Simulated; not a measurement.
# Mo2Se4, r2SCAN: a self-consistent calculation at fixed positions

Program: an electronic-structure code (development build), plane waves with its own PAW datasets. The cell is a known structure type with other elements put in, at an estimated volume. It was generated, and needn't be a real material.

## Input

Lengths are in Å, energies in eV and positions fractional. Keys for the starting density, mixing and convergence are left out.

```yaml
crystal:
  lattice:
    - [1.665268, 2.884325, 0.0]
    - [-1.665268, 2.884325, 0.0]
    - [0.0, 0.0, 13.216139]
  atoms:
    - { symbol: Mo, position: [0.3333, 0.3334, 0.25] }
    - { symbol: Mo, position: [0.6666, 0.6667, 0.75] }
    - { symbol: Se, position: [0.3333, 0.3334, 0.625] }
    - { symbol: Se, position: [0.6666, 0.6667, 0.125] }
    - { symbol: Se, position: [0.3333, 0.3334, 0.875] }
    - { symbol: Se, position: [0.6667, 0.6667, 0.375] }
kpoints:
  mp_grid: { grid: [6, 6, 2], shift: [0.0, 0.0, 0.5] }
magnetization:
  spin_polarized: false
scf:
  occupations: { method: fermi_dirac, width: 0.0386 }
  lower_state_search: "off"
hamiltonian:
  pseudopotentials: { kind: paw }
  xc: r2scan
basis:
  ecutwfc: 500
```

## Result

- Free energy: -31852.1876 eV per cell, -5308.6979 eV per atom (its zero depends on the PAW datasets)
- Energy extrapolated to zero smearing: -31852.1876 eV per cell
- Valence electrons: 92
- k-points at the start of the run: 36
- Spin: not polarised

Electrons near each atom are the smooth valence density's integral over a sphere (radii in Å: Mo 1.40, Se 1.40). The spheres may overlap, only waves up to 11 Å⁻¹ are summed, and the values aren't ionic charges.

| Atom | Electrons |
|---|---|
| Mo 1 | 12.80 |
| Mo 2 | 12.80 |
| Se 3 | 15.18 |
| Se 4 | 15.18 |
| Se 5 | 15.18 |
| Se 6 | 15.18 |

Long-wave Fourier components of the smooth valence density, as its integral over the cell times exp(-iG·r), in electrons:

| h k l | d, Å | Re | Im |
|---|---|---|---|
| 0 0 2 | 6.608 | -24.3 | 0.00 |
| 0 0 4 | 3.304 | -29.2 | 0.00 |
| 0 1 0 | 2.884 | -28.6 | 0.01 |
| 1 0 0 | 2.884 | -28.6 | -0.01 |
| 1 1 0 | 2.884 | -28.6 | 0.00 |
| 0 1 1 | 2.818 | 13.2 | 0.00 |
| 0 1 -1 | 2.818 | -13.2 | 0.00 |
| 1 0 1 | 2.818 | 13.1 | 0.00 |
| 1 0 -1 | 2.818 | -13.2 | 0.00 |
| 1 1 1 | 2.818 | -13.1 | 0.00 |
| 1 1 -1 | 2.818 | 13.2 | -0.01 |
| 0 1 2 | 2.643 | 6.60 | 0.00 |
| 0 1 -2 | 2.643 | 6.60 | 0.00 |
| 1 0 2 | 2.643 | 6.59 | 0.01 |

This state isn't known to be the ground state.
